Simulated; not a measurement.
# YbP2Ni2, PBE: a self-consistent calculation at fixed positions

Program: an electronic-structure code (development build), plane waves with its own PAW datasets. The cell matches entry 1538727 of the Crystallography Open Database, at 1.005 times its volume per atom.

## Input

Lengths are in Å, energies in eV and positions fractional. Keys for the starting density, mixing and convergence are left out.

```yaml
crystal:
  lattice:
    - [0.0, 3.839876, 0.0]
    - [3.839876, 0.0, 0.0]
    - [1.919938, 1.919938, -4.670499]
  atoms:
    - { symbol: Yb, position: [0.0, 0.0, 0.0] }
    - { symbol: P, position: [0.375, 0.375, 0.25] }
    - { symbol: P, position: [0.625, 0.625, 0.75] }
    - { symbol: Ni, position: [0.75, 0.25, 0.5] }
    - { symbol: Ni, position: [0.25, 0.75, 0.5] }
kpoints:
  mp_grid: { grid: [5, 5, 4], shift: [0.5, 0.5, 0.0] }
magnetization:
  spin_polarized: false
scf:
  occupations: { method: cold, width: 0.0131 }
  lower_state_search: "off"
hamiltonian:
  pseudopotentials: { kind: paw }
  xc: pbe
basis:
  ecutwfc: 420
```

## Result

- Free energy: -26990.5638 eV per cell, -5398.1128 eV per atom (its zero depends on the PAW datasets)
- Energy extrapolated to zero smearing: -26990.5638 eV per cell
- Valence electrons: 70
- k-points at the start of the run: 33
- Spin: not polarised

Electrons near each atom are the smooth valence density's integral over a sphere (radii in Å: Yb 1.40, P 1.39, Ni 1.38). The spheres may overlap, only waves up to 11 Å⁻¹ are summed, and the values aren't ionic charges.

| Atom | Electrons |
|---|---|
| Yb 1 | 22.22 |
| P 2 | 5.08 |
| P 3 | 5.08 |
| Ni 4 | 18.28 |
| Ni 5 | 18.28 |

Long-wave Fourier components of the smooth valence density, as its integral over the cell times exp(-iG·r), in electrons:

| h k l | d, Å | Re | Im |
|---|---|---|---|
| 0 0 1 | 4.670 | -11.7 | 0.00 |
| 0 1 0 | 3.551 | 14.6 | 0.00 |
| 0 1 1 | 3.551 | 14.6 | 0.00 |
| 1 0 0 | 3.551 | 14.6 | 0.00 |
| 1 0 1 | 3.551 | 14.6 | 0.00 |
| 1 1 1 | 2.715 | -7.76 | 0.00 |
| 1 -1 0 | 2.715 | -7.77 | 0.00 |
| 0 1 2 | 2.418 | 15.5 | 0.00 |
| 0 1 -1 | 2.418 | 15.5 | 0.00 |
| 1 0 2 | 2.418 | 15.5 | 0.00 |
| 1 0 -1 | 2.418 | 15.5 | 0.00 |
| 1 1 0 | 2.347 | 37.4 | 0.00 |
| 1 1 2 | 2.347 | 37.4 | 0.00 |
| 1 -1 1 | 2.347 | 37.4 | 0.00 |

This state isn't known to be the ground state.
